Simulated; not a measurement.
# O7As2Mg2, a composed functional: a self-consistent calculation at fixed positions

Program: an electronic-structure code (development build), plane waves with its own PAW datasets. The cell is strained, with displaced atoms. It was generated, and needn't be a real material.

## Input

Lengths are in Å, energies in eV and positions fractional. Keys for the starting density, mixing and convergence are left out.

```yaml
crystal:
  lattice:
    - [3.311128, 4.102812, -0.042727]
    - [3.425908, -4.191647, -0.019255]
    - [1.212168, -0.002657, -4.756153]
  atoms:
    - { symbol: O, position: [0.424343, 0.072819, 0.266405] }
    - { symbol: O, position: [0.963228, 0.582489, 0.677953] }
    - { symbol: O, position: [0.588354, 0.897917, 0.691726] }
    - { symbol: O, position: [0.026568, 0.35624, 0.311476] }
    - { symbol: As, position: [0.212111, 0.189758, 0.130034] }
    - { symbol: As, position: [0.775965, 0.796201, 0.873355] }
    - { symbol: O, position: [0.402507, 0.372608, 0.799132] }
    - { symbol: O, position: [0.604499, 0.598005, 0.203699] }
    - { symbol: O, position: [0.016043, 0.012847, 0.974003] }
    - { symbol: Mg, position: [0.337799, 0.658202, 0.532302] }
    - { symbol: Mg, position: [0.695867, 0.331753, 0.510707] }
kpoints:
  mp_grid: { grid: [4, 4, 4], shift: [0.5, 0.0, 0.5] }
magnetization:
  spin_polarized: false
scf:
  occupations: { method: cold, width: 0.06 }
  lower_state_search: "off"
hamiltonian:
  pseudopotentials: { kind: paw }
  xc: { exchange: { pbe: 0.29, b88: 0.71 }, correlation: lda }
basis:
  ecutwfc: 420
```

## Result

- Free energy: -17710.0508 eV per cell, -1610.0046 eV per atom (its zero depends on the PAW datasets)
- Energy extrapolated to zero smearing: -17710.0508 eV per cell
- Valence electrons: 92
- k-points at the start of the run: 32
- Spin: not polarised

Electrons near each atom are the smooth valence density's integral over a sphere (radii in Å: O 0.95, As 1.40, Mg 1.40). The spheres may overlap, only waves up to 11 Å⁻¹ are summed, and the values aren't ionic charges.

| Atom | Electrons |
|---|---|
| O 1 | 5.92 |
| O 2 | 5.70 |
| O 3 | 5.99 |
| O 4 | 5.85 |
| As 5 | 17.08 |
| As 6 | 16.26 |
| O 7 | 5.86 |
| O 8 | 5.79 |
| O 9 | 6.02 |
| Mg 10 | 9.68 |
| Mg 11 | 9.76 |

Long-wave Fourier components of the smooth valence density, as the integral over the cell of the density times exp(-iG·r), in electrons:

| h k l | d, Å | Re | Im |
|---|---|---|---|
| 0 1 0 | 5.191 | -2.57 | -1.93 |
| 1 0 0 | 5.054 | -4.57 | 1.31 |
| 0 0 1 | 4.745 | 2.00 | 2.42 |
| 1 -1 0 | 4.146 | 18.4 | 1.38 |
| 0 1 1 | 3.914 | -3.87 | -2.69 |
| 1 0 1 | 3.872 | -5.53 | -2.62 |
| 1 1 0 | 3.256 | -14.0 | -5.61 |
| 0 1 -1 | 3.198 | 34.5 | 1.73 |
| 1 0 -1 | 3.155 | 23.3 | -1.17 |
| 1 -1 1 | 3.131 | 28.6 | -2.96 |
| 1 -1 -1 | 3.113 | 35.1 | -2.59 |
| 1 1 1 | 3.077 | -34.9 | 1.29 |
| 0 2 0 | 2.596 | -10.1 | -0.90 |
| 1 -2 0 | 2.570 | 19.4 | -1.16 |

This state isn't known to be the ground state.
